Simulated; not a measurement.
# O6CoReSr2, PBE: a self-consistent calculation at fixed positions

Program: an electronic-structure code (development build), plane waves with its own PAW datasets. The cell is strained, with displaced atoms. It was generated, and needn't be a real material.

## Input

Lengths are in Å, energies in eV and positions fractional. Keys for the starting density, mixing and convergence are left out.

```yaml
crystal:
  lattice:
    - [0.000393, 5.430565, 0.01355]
    - [5.489618, 0.000393, 0.033945]
    - [2.720746, 2.705795, -3.932899]
  atoms:
    - { symbol: O, position: [0.220326, 0.278032, 0.013312] }
    - { symbol: O, position: [0.289895, 0.776769, 0.000471] }
    - { symbol: O, position: [0.777211, 0.714635, 0.993322] }
    - { symbol: O, position: [0.707224, 0.232345, 0.997642] }
    - { symbol: Co, position: [0.006593, 0.006209, 0.993555] }
    - { symbol: Re, position: [0.497886, 0.502582, 0.003439] }
    - { symbol: Sr, position: [0.756444, 0.250386, 0.48578] }
    - { symbol: Sr, position: [0.253838, 0.744247, 0.494595] }
    - { symbol: O, position: [0.255074, 0.262388, 0.482271] }
    - { symbol: O, position: [0.742097, 0.749278, 0.511218] }
kpoints:
  mp_grid: { grid: [4, 4, 5], shift: [0.0, 0.0, 0.0] }
magnetization:
  spin_polarized: false
scf:
  occupations: { method: fermi_dirac }
  lower_state_search: "off"
hamiltonian:
  pseudopotentials: { kind: paw }
  xc: pbe
basis:
  ecutwfc: 420
```

## Result

- Free energy: -26492.2372 eV per cell, -2649.2237 eV per atom (its zero depends on the PAW datasets)
- Energy extrapolated to zero smearing: -26492.1183 eV per cell
- Valence electrons: 88
- k-points at the start of the run: 42
- Spin: not polarised

Electrons near each atom are the smooth valence density's integral over a sphere (radii in Å: O 0.95, Co 1.39, Re 1.40, Sr 1.40). The spheres may overlap, only waves up to 11 Å⁻¹ are summed, and the values aren't ionic charges.

| Atom | Electrons |
|---|---|
| O 1 | 5.77 |
| O 2 | 5.78 |
| O 3 | 5.77 |
| O 4 | 5.77 |
| Co 5 | 17.09 |
| Re 6 | 15.01 |
| Sr 7 | 8.08 |
| Sr 8 | 8.07 |
| O 9 | 5.77 |
| O 10 | 5.74 |

Long-wave Fourier components of the smooth valence density, as its integral over the cell times exp(-iG·r), in electrons:

| h k l | d, Å | Re | Im |
|---|---|---|---|
| 0 1 0 | 4.537 | 2.26 | -0.47 |
| 1 0 0 | 4.488 | 2.45 | -0.75 |
| 0 1 1 | 4.484 | 1.80 | 0.37 |
| 1 0 1 | 4.467 | 1.77 | -0.01 |
| 0 0 1 | 3.956 | 22.2 | -0.78 |
| 1 1 1 | 3.861 | 21.2 | -1.66 |
| 1 -1 0 | 3.860 | 21.4 | 0.80 |
| 1 1 0 | 2.780 | 18.6 | -1.30 |
| 1 -1 1 | 2.770 | 18.9 | -0.61 |
| 1 -1 -1 | 2.756 | 18.3 | -1.51 |
| 1 1 2 | 2.747 | 18.4 | 0.49 |
| 0 2 1 | 2.745 | 20.3 | -0.27 |
| 2 0 1 | 2.715 | 20.3 | -0.30 |
| 0 1 -1 | 2.389 | 6.11 | -1.07 |

This state isn't known to be the ground state.
